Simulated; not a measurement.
# Ca2Si2, r2SCAN: a self-consistent calculation at fixed positions

Program: an electronic-structure code (development build), plane waves with its own PAW datasets. The cell is a known structure type with other elements put in, at an estimated volume, with no exact symmetry. It was generated, and needn't be a real material.

## Input

Lengths are in Å, energies in eV and positions fractional. Keys for the starting density, mixing and convergence are left out.

```yaml
crystal:
  lattice:
    - [3.97376833, 0.01131466, 0.00610741]
    - [1.97197926, -5.30495593, -0.00452547]
    - [-0.00608172, -0.00572897, -3.96481422]
  atoms:
    - { symbol: Ca, position: [0.657093, 0.708304, 0.712556] }
    - { symbol: Ca, position: [0.390092, 0.279882, 0.184779] }
    - { symbol: Si, position: [0.889701, 0.155703, 0.754489] }
    - { symbol: Si, position: [0.104797, 0.836955, 0.268778] }
kpoints:
  mp_grid: { grid: [5, 4, 5], shift: [0.5, 0.5, 0.5] }
magnetization:
  spin_polarized: false
scf:
  occupations: { method: fermi_dirac }
  lower_state_search: "off"
hamiltonian:
  pseudopotentials: { kind: paw }
  xc: r2scan
basis:
  ecutwfc: 500
```

## Result

- Free energy: -4922.5547 eV per cell, -1230.6387 eV per atom (its zero depends on the PAW datasets)
- Energy extrapolated to zero smearing: -4922.5195 eV per cell
- Valence electrons: 28
- k-points at the start of the run: 50
- Spin: not polarised

Electrons near each atom are the smooth valence density's integral over a sphere (radii in Å: Ca 1.40, Si 1.40). The spheres may overlap, only waves up to 11 Å⁻¹ are summed, and the values aren't ionic charges.

| Atom | Electrons |
|---|---|
| Ca 1 | 8.63 |
| Ca 2 | 8.66 |
| Si 3 | 3.40 |
| Si 4 | 3.36 |

Long-wave Fourier components of the smooth valence density, as its integral over the cell times exp(-iG·r), in electrons:

| h k l | d, Å | Re | Im |
|---|---|---|---|
| 0 1 0 | 5.311 | -0.53 | -0.06 |
| 0 0 1 | 3.965 | 0.95 | 0.39 |
| 1 0 0 | 3.729 | -6.04 | 1.38 |
| 1 1 0 | 3.715 | -4.28 | 1.00 |
| 0 1 1 | 3.181 | -8.64 | -4.25 |
| 0 1 -1 | 3.173 | 8.38 | -3.41 |
| 1 0 -1 | 2.721 | 7.29 | -3.04 |
| 1 1 -1 | 2.713 | -8.62 | 3.61 |
| 1 0 1 | 2.711 | -9.16 | -1.32 |
| 1 1 1 | 2.708 | 8.11 | 1.61 |
| 0 2 0 | 2.655 | -9.85 | -0.71 |
| 1 -1 0 | 2.651 | 8.42 | -1.59 |
| 1 2 0 | 2.636 | 9.54 | -0.65 |
| 0 2 1 | 2.209 | 2.96 | 1.11 |

This state isn't known to be the ground state.
